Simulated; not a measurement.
# Hf6RhHg2, PBE: a self-consistent calculation at fixed positions

Program: an electronic-structure code (development build), plane waves with its own PAW datasets. The cell is a known structure type with other elements put in, at an estimated volume. It was generated, and needn't be a real material.

## Input

Lengths are in Å, energies in eV and positions fractional. Keys for the starting density, mixing and convergence are left out.

```yaml
crystal:
  lattice:
    - [3.809752, 6.59868, 0.0]
    - [-3.809752, 6.59868, 0.0]
    - [0.0, 0.0, 3.788921]
  atoms:
    - { symbol: Hf, position: [0.242, 0.758, 0.0] }
    - { symbol: Hf, position: [0.758, 0.0, 0.0] }
    - { symbol: Hf, position: [0.0, 0.242, 0.0] }
    - { symbol: Hf, position: [0.6068, 0.3932, 0.5] }
    - { symbol: Hf, position: [0.3932, 0.0, 0.5] }
    - { symbol: Hf, position: [0.0, 0.6068, 0.5] }
    - { symbol: Rh, position: [0.0, 0.0, 0.5] }
    - { symbol: Hg, position: [0.3333, 0.3334, 0.0] }
    - { symbol: Hg, position: [0.6667, 0.6666, 0.0] }
kpoints:
  mp_grid: { grid: [3, 3, 5], shift: [0.0, 0.0, 0.0] }
magnetization:
  spin_polarized: false
scf:
  occupations: { method: fermi_dirac }
  lower_state_search: "off"
hamiltonian:
  pseudopotentials: { kind: paw }
  xc: pbe
basis:
  ecutwfc: 420
```

## Result

- Free energy: -128359.4137 eV per cell, -14262.1571 eV per atom (its zero depends on the PAW datasets)
- Energy extrapolated to zero smearing: -128359.2060 eV per cell
- Valence electrons: 213
- k-points at the start of the run: 12
- Spin: not polarised

Electrons near each atom are the smooth valence density's integral over a sphere (radii in Å: Hf 1.40, Rh 1.40, Hg 1.40). The spheres may overlap, only waves up to 11 Å⁻¹ are summed, and the values aren't ionic charges.

| Atom | Electrons |
|---|---|
| Hf 1 | 24.04 |
| Hf 2 | 24.04 |
| Hf 3 | 24.04 |
| Hf 4 | 23.82 |
| Hf 5 | 23.82 |
| Hf 6 | 23.82 |
| Rh 7 | 16.69 |
| Hg 8 | 18.88 |
| Hg 9 | 18.88 |

Long-wave Fourier components of the smooth valence density, as its integral over the cell times exp(-iG·r), in electrons:

| h k l | d, Å | Re | Im |
|---|---|---|---|
| 0 1 0 | 6.599 | 9.98 | 0.00 |
| 1 1 0 | 6.599 | 10.0 | 0.00 |
| 1 0 0 | 6.599 | 10.0 | 0.00 |
| 1 2 0 | 3.810 | -2.22 | -6.34 |
| 1 -1 0 | 3.810 | -2.22 | -6.34 |
| 2 1 0 | 3.810 | -2.22 | 6.34 |
| 0 0 1 | 3.789 | 16.9 | 0.00 |
| 0 2 0 | 3.299 | 6.53 | 0.00 |
| 2 2 0 | 3.299 | 6.50 | 0.00 |
| 2 0 0 | 3.299 | 6.50 | 0.00 |
| 0 1 1 | 3.286 | 5.67 | 0.00 |
| 0 1 -1 | 3.286 | 5.67 | 0.00 |
| 1 1 1 | 3.286 | 5.69 | 0.00 |
| 1 1 -1 | 3.286 | 5.69 | 0.00 |

This state isn't known to be the ground state.
